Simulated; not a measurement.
# Cu12S8K4, r2SCAN: a self-consistent calculation at fixed positions

Program: an electronic-structure code (development build), plane waves with its own PAW datasets. The cell is a slab in vacuum. It was generated, and needn't be a real material.

## Input

Lengths are in Å, energies in eV and positions fractional. Keys for the starting density, mixing and convergence are left out.

```yaml
crystal:
  lattice:
    - [8.272864, 0.0, 0.0]
    - [-0.008254, 3.984291, 0.0]
    - [0.0, 0.0, 20.861271]
  atoms:
    - { symbol: Cu, position: [0.827586, 0.688961, 0.213753] }
    - { symbol: Cu, position: [0.18799, 0.256533, 0.539891] }
    - { symbol: Cu, position: [0.550918, 0.737459, 0.119376] }
    - { symbol: Cu, position: [0.881905, 0.233407, 0.463524] }
    - { symbol: S, position: [0.642606, 0.747958, 0.295007] }
    - { symbol: S, position: [0.006771, 0.284456, 0.624209] }
    - { symbol: S, position: [0.702399, 0.79039, 0.047709] }
    - { symbol: S, position: [0.072637, 0.233543, 0.368744] }
    - { symbol: Cu, position: [0.927084, 0.312928, 0.284209] }
    - { symbol: Cu, position: [0.247675, 0.769838, 0.617389] }
    - { symbol: Cu, position: [0.469227, 0.261031, 0.038256] }
    - { symbol: Cu, position: [0.828975, 0.692682, 0.371881] }
    - { symbol: K, position: [0.206483, 0.731191, 0.252874] }
    - { symbol: K, position: [0.616002, 0.180786, 0.589012] }
    - { symbol: K, position: [0.111751, 0.768947, 0.079435] }
    - { symbol: K, position: [0.47415, 0.231669, 0.406241] }
    - { symbol: Cu, position: [0.599624, 0.322303, 0.21134] }
    - { symbol: Cu, position: [0.967604, 0.734581, 0.54791] }
    - { symbol: Cu, position: [0.776331, 0.248752, 0.095725] }
    - { symbol: Cu, position: [0.121148, 0.725473, 0.434365] }
    - { symbol: S, position: [0.937286, 0.193032, 0.169831] }
    - { symbol: S, position: [0.28773, 0.776851, 0.502846] }
    - { symbol: S, position: [0.390776, 0.218115, 0.15982] }
    - { symbol: S, position: [0.756274, 0.686446, 0.470682] }
kpoints:
  mp_grid: { grid: [2, 5, 1], shift: [0.5, 0.0, 0.0] }
magnetization:
  spin_polarized: false
scf:
  occupations: { method: fermi_dirac }
  lower_state_search: "off"
hamiltonian:
  pseudopotentials: { kind: paw }
  xc: r2scan
basis:
  ecutwfc: 500
```

## Result

- Free energy: -92997.9770 eV per cell, -3874.9157 eV per atom (its zero depends on the PAW datasets)
- Energy extrapolated to zero smearing: -92997.9274 eV per cell
- Valence electrons: 312
- k-points at the start of the run: 5
- Spin: not polarised

Electrons near each atom are the smooth valence density's integral over a sphere (radii in Å: Cu 1.40, S 1.32, K 1.40). The spheres may overlap, only waves up to 11 Å⁻¹ are summed, and the values aren't ionic charges.

| Atom | Electrons |
|---|---|
| Cu 1 | 18.79 |
| Cu 2 | 18.82 |
| Cu 3 | 18.94 |
| Cu 4 | 18.74 |
| S 5 | 5.38 |
| S 6 | 5.23 |
| S 7 | 5.68 |
| S 8 | 5.48 |
| Cu 9 | 18.74 |
| Cu 10 | 18.21 |
| Cu 11 | 18.10 |
| Cu 12 | 18.77 |
| K 13 | 7.85 |
| K 14 | 7.80 |
| K 15 | 7.84 |
| K 16 | 7.84 |
| Cu 17 | 18.72 |
| Cu 18 | 18.48 |
| Cu 19 | 18.97 |
| Cu 20 | 18.86 |
| S 21 | 5.63 |
| S 22 | 5.71 |
| S 23 | 5.49 |
| S 24 | 5.65 |

Long-wave Fourier components of the smooth valence density, as the integral over the cell of the density times exp(-iG·r), in electrons:

| h k l | d, Å | Re | Im |
|---|---|---|---|
| 0 0 1 | 20.861 | -63.7 | -118 |
| 0 0 2 | 10.431 | 44.2 | -65.6 |
| 1 0 0 | 8.273 | 37.8 | 36.2 |
| 1 0 1 | 7.690 | -15.3 | 28.0 |
| 1 0 -1 | 7.690 | -139 | 35.1 |
| 0 0 3 | 6.954 | -36.2 | -3.98 |
| 1 0 2 | 6.482 | 4.82 | 3.15 |
| 1 0 -2 | 6.482 | 16.0 | -64.2 |
| 1 0 3 | 5.323 | 9.91 | 9.66 |
| 1 0 -3 | 5.323 | -29.9 | -31.6 |
| 0 0 4 | 5.215 | -5.67 | -24.1 |
| 1 0 4 | 4.412 | 5.58 | -2.22 |
| 1 0 -4 | 4.412 | 26.6 | 4.37 |
| 0 0 5 | 4.172 | 16.2 | -30.6 |

This state isn't known to be the ground state.
